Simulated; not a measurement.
# Se, r2SCAN: a self-consistent calculation at fixed positions

Program: an electronic-structure code (development build), plane waves with its own PAW datasets. The system is an isolated atom, molecule or cluster in a periodic box.

## Input

Lengths are in Å, energies in eV and positions fractional. Keys for the starting density, mixing and convergence are left out.

```yaml
crystal:
  lattice:
    - [10.102494, 0.0, 0.0]
    - [0.0, 10.390825, 0.0]
    - [0.0, 0.0, 10.587005]
  atoms:
    - { symbol: Se, position: [0.5, 0.5, 0.5], spin: 2.0 }
kpoints:
  mp_grid: { grid: [1, 1, 1], shift: [0.0, 0.0, 0.0] }
magnetization:
  spin_polarized: true
scf:
  occupations: { method: gaussian, width: 0.1986 }
hamiltonian:
  pseudopotentials: { kind: paw }
  xc: r2scan
basis:
  ecutwfc: 500
```

## Result

- Free energy: -5475.5994 eV per cell, -5475.5994 eV per atom (its zero depends on the PAW datasets)
- Energy extrapolated to zero smearing: -5475.5994 eV per cell
- Valence electrons: 16
- k-points at the start of the run: 1 (the crystal's symmetry wasn't imposed)
- Spin: collinear
- Total spin moment of the cell: about 2.0 μB

Electrons near each atom are the smooth valence density's integral over a sphere (radii in Å: Se 1.40). The spheres may overlap, only waves up to 11 Å⁻¹ are summed, and the values aren't ionic charges. The spin moments are the program's own, from other spheres that don't overlap.

| Atom | Electrons | Spin moment, μB |
|---|---|---|
| Se 1 | 14.48 | 2.00 |

Long-wave Fourier components of the smooth valence density, as its integral over the cell times exp(-iG·r), in electrons:

| h k l | d, Å | Re | Im |
|---|---|---|---|
| 0 0 1 | 10.587 | -15.4 | 0.00 |
| 0 1 0 | 10.391 | -15.4 | 0.00 |
| 1 0 0 | 10.102 | -15.3 | 0.00 |
| 0 1 1 | 7.416 | 14.9 | 0.00 |
| 0 1 -1 | 7.416 | 14.7 | 0.00 |
| 1 0 1 | 7.309 | 14.8 | 0.00 |
| 1 0 -1 | 7.309 | 14.7 | 0.00 |
| 1 1 0 | 7.243 | 14.7 | 0.00 |
| 1 -1 0 | 7.243 | 14.8 | 0.00 |
| 1 1 1 | 5.978 | -14.3 | 0.00 |
| 1 1 -1 | 5.978 | -14.0 | 0.00 |
| 1 -1 1 | 5.978 | -14.3 | 0.00 |
| 1 -1 -1 | 5.978 | -14.3 | 0.00 |
| 0 0 2 | 5.293 | 13.8 | 0.00 |

This state isn't known to be the ground state.
